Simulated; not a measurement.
# KNi2S4SbSe, PBE: a self-consistent calculation at fixed positions

Program: an electronic-structure code (development build), plane waves with its own PAW datasets. The cell is a crystal's, with a point defect. It was generated, and needn't be a real material.

## Input

Lengths are in Å, energies in eV and positions fractional. Keys for the starting density, mixing and convergence are left out.

```yaml
crystal:
  lattice:
    - [-3.488654, 3.436845, 4.194555]
    - [3.446723, -3.445162, 4.167125]
    - [3.425424, 3.381932, -4.201343]
  atoms:
    - { symbol: K, position: [0.988001, 0.995887, 0.98887] }
    - { symbol: Ni, position: [0.74708, 0.255628, 0.500694] }
    - { symbol: Ni, position: [0.248247, 0.752973, 0.490293] }
    - { symbol: S, position: [0.857161, 0.458721, 0.001292] }
    - { symbol: S, position: [0.547552, 0.54041, 0.402877] }
    - { symbol: S, position: [0.4655, 0.858654, 0.007701] }
    - { symbol: S, position: [0.13716, 0.146006, 0.602991] }
    - { symbol: Sb, position: [0.492199, 0.496565, 0.002685] }
    - { symbol: Se, position: [0.131625, 0.442133, 0.545677] }
kpoints:
  mp_grid: { grid: [4, 4, 4], shift: [0.0, 0.0, 0.5] }
magnetization:
  spin_polarized: false
scf:
  occupations: { method: fermi_dirac }
  lower_state_search: "off"
hamiltonian:
  pseudopotentials: { kind: paw }
  xc: pbe
basis:
  ecutwfc: 420
```

## Result

- Free energy: -28776.9501 eV per cell, -3197.4389 eV per atom (its zero depends on the PAW datasets)
- Energy extrapolated to zero smearing: -28776.8408 eV per cell
- Valence electrons: 100
- k-points at the start of the run: 32
- Spin: not polarised

Electrons near each atom are the smooth valence density's integral over a sphere (radii in Å: K 1.40, Ni 1.38, S 1.32, Sb 1.40, Se 1.40). The spheres may overlap, only waves up to 11 Å⁻¹ are summed, and the values aren't ionic charges.

| Atom | Electrons |
|---|---|
| K 1 | 7.85 |
| Ni 2 | 17.31 |
| Ni 3 | 17.38 |
| S 4 | 5.31 |
| S 5 | 5.37 |
| S 6 | 5.37 |
| S 7 | 5.66 |
| Sb 8 | 13.45 |
| Se 9 | 15.55 |

Long-wave Fourier components of the smooth valence density, as its integral over the cell times exp(-iG·r), in electrons:

| h k l | d, Å | Re | Im |
|---|---|---|---|
| 1 0 -1 | 5.335 | -18.9 | 6.13 |
| 0 1 -1 | 5.290 | 2.19 | 7.82 |
| 0 1 0 | 5.283 | -21.5 | -5.07 |
| 1 0 0 | 5.278 | 1.26 | -9.65 |
| 1 -1 0 | 4.885 | -16.6 | 12.1 |
| 0 0 1 | 4.795 | -24.5 | 2.98 |
| 1 1 -1 | 4.181 | -7.10 | 0.08 |
| 1 -1 -1 | 3.436 | 41.3 | -8.71 |
| 1 -1 1 | 3.409 | 34.8 | -8.58 |
| 2 0 -1 | 3.185 | 39.5 | 21.9 |
| 0 2 -1 | 3.167 | 35.6 | -1.97 |
| 1 1 -2 | 3.165 | 30.8 | -11.9 |
| 1 1 0 | 3.138 | 31.4 | -3.45 |
| 2 -1 -1 | 2.907 | -5.40 | -16.3 |

This state isn't known to be the ground state.
